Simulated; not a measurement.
# O8Se2Pt4, r2SCAN: a self-consistent calculation at fixed positions

Program: an electronic-structure code (development build), plane waves with its own PAW datasets. The cell is a known structure type with other elements put in, then strained and with its atoms displaced. It was generated, and needn't be a real material.

## Input

Lengths are in Å, energies in eV and positions fractional. Keys for the starting density, mixing and convergence are left out.

```yaml
crystal:
  lattice:
    - [-2.943378, 5.122738, 0.090088]
    - [2.953042, 0.118351, 5.979369]
    - [2.972638, 5.139785, 0.085463]
  atoms:
    - { symbol: O, position: [0.795915, 0.109779, 0.251446] }
    - { symbol: O, position: [0.300982, 0.094877, 0.141083] }
    - { symbol: O, position: [0.122885, 0.390476, 0.312331] }
    - { symbol: O, position: [0.263064, 0.390097, 0.807199] }
    - { symbol: O, position: [0.187947, 0.871819, 0.760338] }
    - { symbol: O, position: [0.706005, 0.902439, 0.845319] }
    - { symbol: O, position: [0.860362, 0.622611, 0.699849] }
    - { symbol: O, position: [0.742262, 0.617999, 0.182937] }
    - { symbol: Se, position: [0.156346, 0.239344, 0.111983] }
    - { symbol: Se, position: [0.861046, 0.742271, 0.877068] }
    - { symbol: Pt, position: [0.436101, 0.242242, 0.459931] }
    - { symbol: Pt, position: [0.806958, 0.26334, 0.79742] }
    - { symbol: Pt, position: [0.552508, 0.768753, 0.538591] }
    - { symbol: Pt, position: [0.216734, 0.755967, 0.180024] }
kpoints:
  mp_grid: { grid: [4, 3, 4], shift: [0.5, 0.5, 0.5] }
magnetization:
  spin_polarized: false
scf:
  occupations: { method: fermi_dirac }
  lower_state_search: "off"
hamiltonian:
  pseudopotentials: { kind: paw }
  xc: r2scan
basis:
  ecutwfc: 500
```

## Result

- Free energy: -65622.5033 eV per cell, -4687.3217 eV per atom (its zero depends on the PAW datasets)
- Energy extrapolated to zero smearing: -65622.3604 eV per cell
- Valence electrons: 152
- k-points at the start of the run: 24
- Spin: not polarised

Electrons near each atom are the smooth valence density's integral over a sphere (radii in Å: O 0.95, Se 1.40, Pt 1.40). The spheres may overlap, only waves up to 11 Å⁻¹ are summed, and the values aren't ionic charges.

| Atom | Electrons |
|---|---|
| O 1 | 5.70 |
| O 2 | 6.20 |
| O 3 | 5.74 |
| O 4 | 5.95 |
| O 5 | 5.85 |
| O 6 | 5.93 |
| O 7 | 6.11 |
| O 8 | 6.06 |
| Se 9 | 19.19 |
| Se 10 | 20.30 |
| Pt 11 | 16.66 |
| Pt 12 | 16.68 |
| Pt 13 | 16.70 |
| Pt 14 | 16.73 |

Long-wave Fourier components of the smooth valence density, as its integral over the cell times exp(-iG·r), in electrons:

| h k l | d, Å | Re | Im |
|---|---|---|---|
| 0 1 0 | 5.979 | 2.74 | 1.06 |
| 1 0 1 | 5.129 | -2.00 | 1.07 |
| 0 1 1 | 4.748 | -6.95 | -0.76 |
| 1 0 0 | 4.733 | 3.56 | -1.73 |
| 0 0 1 | 4.693 | 8.54 | 1.78 |
| 1 -1 0 | 4.668 | 7.15 | -1.39 |
| 1 1 1 | 3.963 | -0.78 | -1.83 |
| 1 -1 1 | 3.826 | 4.06 | -3.77 |
| 0 2 1 | 3.174 | -18.2 | -5.12 |
| 1 1 0 | 3.173 | -19.4 | -1.90 |
| 0 1 -1 | 3.125 | 12.0 | 3.71 |
| 1 -2 0 | 3.115 | -11.7 | 3.39 |
| 0 2 0 | 2.990 | -58.4 | 1.72 |
| 1 -1 -1 | 2.958 | 1.15 | -2.52 |

This state isn't known to be the ground state.
